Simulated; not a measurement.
# Au4Yb4Sb4, PBE +U: a self-consistent calculation at fixed positions

Program: an electronic-structure code (development build), plane waves with its own PAW datasets. The cell is a slab in vacuum. It was generated, and needn't be a real material.

## Input

Lengths are in Å, energies in eV and positions fractional. Keys for the starting density, mixing and convergence are left out.

```yaml
crystal:
  lattice:
    - [7.617827, 0.0, 0.0]
    - [-0.310062, -4.619281, 0.0]
    - [0.0, 0.0, 18.651877]
  atoms:
    - { symbol: Au, position: [0.045232, 0.574023, 0.032678] }
    - { symbol: Au, position: [0.041383, 0.106381, 0.238928] }
    - { symbol: Au, position: [0.543858, 0.084191, 0.104132] }
    - { symbol: Au, position: [0.520818, 0.624041, 0.310497] }
    - { symbol: Yb, position: [0.242898, 0.593641, 0.16879] }
    - { symbol: Yb, position: [0.248989, 0.129003, 0.379015] }
    - { symbol: Yb, position: [0.738861, 0.596773, 0.175894] }
    - { symbol: Yb, position: [0.737169, 0.09887, 0.377435] }
    - { symbol: Sb, position: [0.473915, 0.570719, 0.036029] }
    - { symbol: Sb, position: [0.462301, 0.098657, 0.238963] }
    - { symbol: Sb, position: [0.962109, 0.091914, 0.103979] }
    - { symbol: Sb, position: [0.96518, 0.615401, 0.313472] }
kpoints:
  mp_grid: { grid: [3, 4, 1], shift: [0.0, 0.5, 0.0] }
magnetization:
  spin_polarized: false
scf:
  occupations: { method: fermi_dirac, width: 0.0513 }
hamiltonian:
  pseudopotentials: { kind: paw }
  xc: pbe
  hubbard:
    projectors: all-electron-ortho-atomic
    sites: [{ species: Yb, l: f, u_eff: 5.91 }]
basis:
  ecutwfc: 420
```

## Result

- Free energy: -133718.0403 eV per cell, -11143.1700 eV per atom (its zero depends on the PAW datasets)
- Energy extrapolated to zero smearing: -133718.0091 eV per cell
- Valence electrons: 232
- k-points at the start of the run: 6
- Spin: not polarised

Electrons near each atom are the smooth valence density's integral over a sphere (radii in Å: Au 1.40, Yb 1.40, Sb 1.40). The spheres may overlap, only waves up to 11 Å⁻¹ are summed, and the values aren't ionic charges.

| Atom | Electrons |
|---|---|
| Au 1 | 17.77 |
| Au 2 | 18.00 |
| Au 3 | 17.98 |
| Au 4 | 17.92 |
| Yb 5 | 22.18 |
| Yb 6 | 22.06 |
| Yb 7 | 22.18 |
| Yb 8 | 22.09 |
| Sb 9 | 13.09 |
| Sb 10 | 13.34 |
| Sb 11 | 13.22 |
| Sb 12 | 13.23 |

Eigenvalues of the Hubbard occupation matrices (for one spin):

- Yb 5 4f: 0.99 0.99 0.99 0.99 1.00 1.00 1.00
- Yb 6 4f: 1.00 1.00 1.00 1.00 1.00 1.00 1.00
- Yb 7 4f: 0.99 0.99 0.99 0.99 1.00 1.00 1.00
- Yb 8 4f: 0.99 1.00 1.00 1.00 1.00 1.00 1.00

Long-wave Fourier components of the smooth valence density, as the integral over the cell of the density times exp(-iG·r), in electrons:

| h k l | d, Å | Re | Im |
|---|---|---|---|
| 0 0 1 | 18.652 | 37.1 | -167 |
| 0 0 2 | 9.326 | -41.0 | -18.3 |
| 1 0 0 | 7.601 | -3.00 | -1.70 |
| 1 0 1 | 7.039 | 4.05 | -0.17 |
| 1 0 -1 | 7.039 | 1.93 | -7.50 |
| 0 0 3 | 6.217 | 19.9 | -32.1 |
| 1 0 2 | 5.892 | 1.20 | -4.06 |
| 1 0 -2 | 5.892 | 3.32 | -0.89 |
| 1 0 3 | 4.812 | 4.44 | 2.65 |
| 1 0 -3 | 4.812 | -4.55 | -5.40 |
| 0 0 4 | 4.663 | -34.3 | -13.7 |
| 0 1 0 | 4.619 | -2.66 | -3.31 |
| 0 1 1 | 4.484 | -36.1 | 17.7 |
| 0 1 -1 | 4.484 | -29.8 | 24.7 |

This state isn't known to be the ground state.
